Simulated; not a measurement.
# Os2LuSi2, a composed functional: a self-consistent calculation at fixed positions

Program: an electronic-structure code (development build), plane waves with its own PAW datasets. The cell matches entry 1538244 of the Crystallography Open Database, at 0.986 times its volume per atom.

## Input

Lengths are in Å, energies in eV and positions fractional. Keys for the starting density, mixing and convergence are left out.

```yaml
crystal:
  lattice:
    - [0.0, 4.099808, 0.0]
    - [4.099808, 0.0, 0.0]
    - [2.049904, 2.049904, -4.763587]
  atoms:
    - { symbol: Os, position: [0.75, 0.25, 0.5] }
    - { symbol: Os, position: [0.25, 0.75, 0.5] }
    - { symbol: Lu, position: [0.0, 0.0, 0.0] }
    - { symbol: Si, position: [0.375, 0.375, 0.25] }
    - { symbol: Si, position: [0.625, 0.625, 0.75] }
kpoints:
  mp_grid: { grid: [3, 3, 3], shift: [0, 0, 0] }
magnetization:
  spin_polarized: false
scf:
  occupations: { method: methfessel_paxton, width: 0.0729 }
hamiltonian:
  pseudopotentials: { kind: paw }
  xc:
    exchange: pbe
    correlation: pbe
    exx: { coeff: 0.484, omega: 0.273 }
basis:
  ecutwfc: 420
```

## Result

The hybrid ran on the mesh above. Its free energy and density were then corrected to a 5×5×4 mesh, by adding the change that a PBE run showed between the two meshes.

- Free energy: -38784.2962 eV per cell, -7756.8592 eV per atom (its zero depends on the PAW datasets)
- Valence electrons: 65
- k-points at the start of the run: 6
- Spin: not polarised

Electrons near each atom are the smooth valence density's integral over a sphere (radii in Å: Os 1.40, Lu 1.40, Si 1.40). The spheres may overlap, only waves up to 11 Å⁻¹ are summed, and the values aren't ionic charges.

| Atom | Electrons |
|---|---|
| Os 1 | 15.30 |
| Os 2 | 15.30 |
| Lu 3 | 22.79 |
| Si 4 | 4.27 |
| Si 5 | 4.27 |

Long-wave Fourier components of the smooth valence density, as its integral over the cell times exp(-iG·r), in electrons:

| h k l | d, Å | Re | Im |
|---|---|---|---|
| 0 0 1 | 4.764 | -4.47 | 0.00 |
| 0 1 0 | 3.766 | 16.7 | 0.00 |
| 0 1 1 | 3.766 | 16.7 | 0.00 |
| 1 0 0 | 3.766 | 16.7 | 0.00 |
| 1 0 1 | 3.766 | 16.7 | 0.00 |
| 1 1 1 | 2.899 | 1.14 | 0.00 |
| 1 -1 0 | 2.899 | 1.13 | 0.00 |
| 0 1 2 | 2.511 | 16.1 | 0.00 |
| 0 1 -1 | 2.511 | 16.1 | 0.00 |
| 1 0 2 | 2.511 | 16.1 | 0.00 |
| 1 0 -1 | 2.511 | 16.1 | 0.00 |
| 1 1 0 | 2.477 | 29.5 | 0.00 |
| 1 1 2 | 2.477 | 29.5 | 0.00 |
| 1 -1 1 | 2.477 | 29.5 | 0.00 |

This state isn't known to be the ground state.
